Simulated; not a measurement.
# Ca2Mg4Bi4, a composed functional: a self-consistent calculation at fixed positions

Program: an electronic-structure code (development build), plane waves with its own PAW datasets. The cell is strained, with displaced atoms. It was generated, and needn't be a real material.

## Input

Lengths are in Å, energies in eV and positions fractional. Keys for the starting density, mixing and convergence are left out.

```yaml
crystal:
  lattice:
    - [7.345149, 4.162688, 0.039717]
    - [-2.458336, 4.179926, -0.011422]
    - [4.943159, -0.00607, 7.882733]
  atoms:
    - { symbol: Ca, position: [0.992766, 0.994412, 0.003155] }
    - { symbol: Ca, position: [0.493664, 0.498888, 0.008071] }
    - { symbol: Mg, position: [0.349357, 0.323028, 0.637313] }
    - { symbol: Mg, position: [0.849037, 0.809077, 0.638574] }
    - { symbol: Mg, position: [0.159269, 0.177225, 0.36493] }
    - { symbol: Mg, position: [0.639253, 0.693678, 0.383669] }
    - { symbol: Bi, position: [0.041635, 0.605833, 0.247491] }
    - { symbol: Bi, position: [0.54705, 0.116917, 0.243549] }
    - { symbol: Bi, position: [0.4469, 0.833819, 0.763682] }
    - { symbol: Bi, position: [0.949711, 0.368413, 0.76325] }
kpoints:
  mp_grid: { grid: [3, 4, 3], shift: [0.0, 0.0, 0.0] }
magnetization:
  spin_polarized: false
scf:
  occupations: { method: fermi_dirac }
  lower_state_search: "off"
hamiltonian:
  pseudopotentials: { kind: paw }
  xc: { exchange: slater, correlation: pbe }
basis:
  ecutwfc: 420
```

## Result

- Free energy: -59014.8975 eV per cell, -5901.4897 eV per atom (its zero depends on the PAW datasets)
- Energy extrapolated to zero smearing: -59014.8895 eV per cell
- Valence electrons: 120
- k-points at the start of the run: 19
- Spin: not polarised

Electrons near each atom are the smooth valence density's integral over a sphere (radii in Å: Ca 1.40, Mg 1.40, Bi 1.40). The spheres may overlap, only waves up to 11 Å⁻¹ are summed, and the values aren't ionic charges.

| Atom | Electrons |
|---|---|
| Ca 1 | 8.31 |
| Ca 2 | 8.31 |
| Mg 3 | 8.84 |
| Mg 4 | 8.80 |
| Mg 5 | 8.80 |
| Mg 6 | 8.80 |
| Bi 7 | 12.95 |
| Bi 8 | 12.96 |
| Bi 9 | 12.98 |
| Bi 10 | 12.96 |

Long-wave Fourier components of the smooth valence density, as its integral over the cell times exp(-iG·r), in electrons:

| h k l | d, Å | Re | Im |
|---|---|---|---|
| 0 0 1 | 7.857 | -4.28 | 0.28 |
| 1 0 1 | 7.465 | 0.32 | 0.46 |
| 1 0 0 | 7.407 | -0.73 | -0.41 |
| 0 1 -1 | 4.639 | 2.93 | 1.69 |
| 0 1 0 | 4.627 | -2.38 | 1.69 |
| 1 0 2 | 4.470 | -0.58 | 1.44 |
| 1 0 -1 | 4.432 | 1.24 | -0.36 |
| 1 -1 1 | 4.234 | -24.9 | 3.21 |
| 2 0 1 | 4.221 | -23.9 | 0.73 |
| 1 1 0 | 4.176 | -20.5 | -1.63 |
| 0 0 2 | 3.928 | -29.4 | 1.41 |
| 1 -1 2 | 3.741 | 34.8 | -4.68 |
| 2 0 2 | 3.733 | 8.47 | -1.46 |
| 1 -1 0 | 3.714 | 9.25 | 3.70 |

This state isn't known to be the ground state.
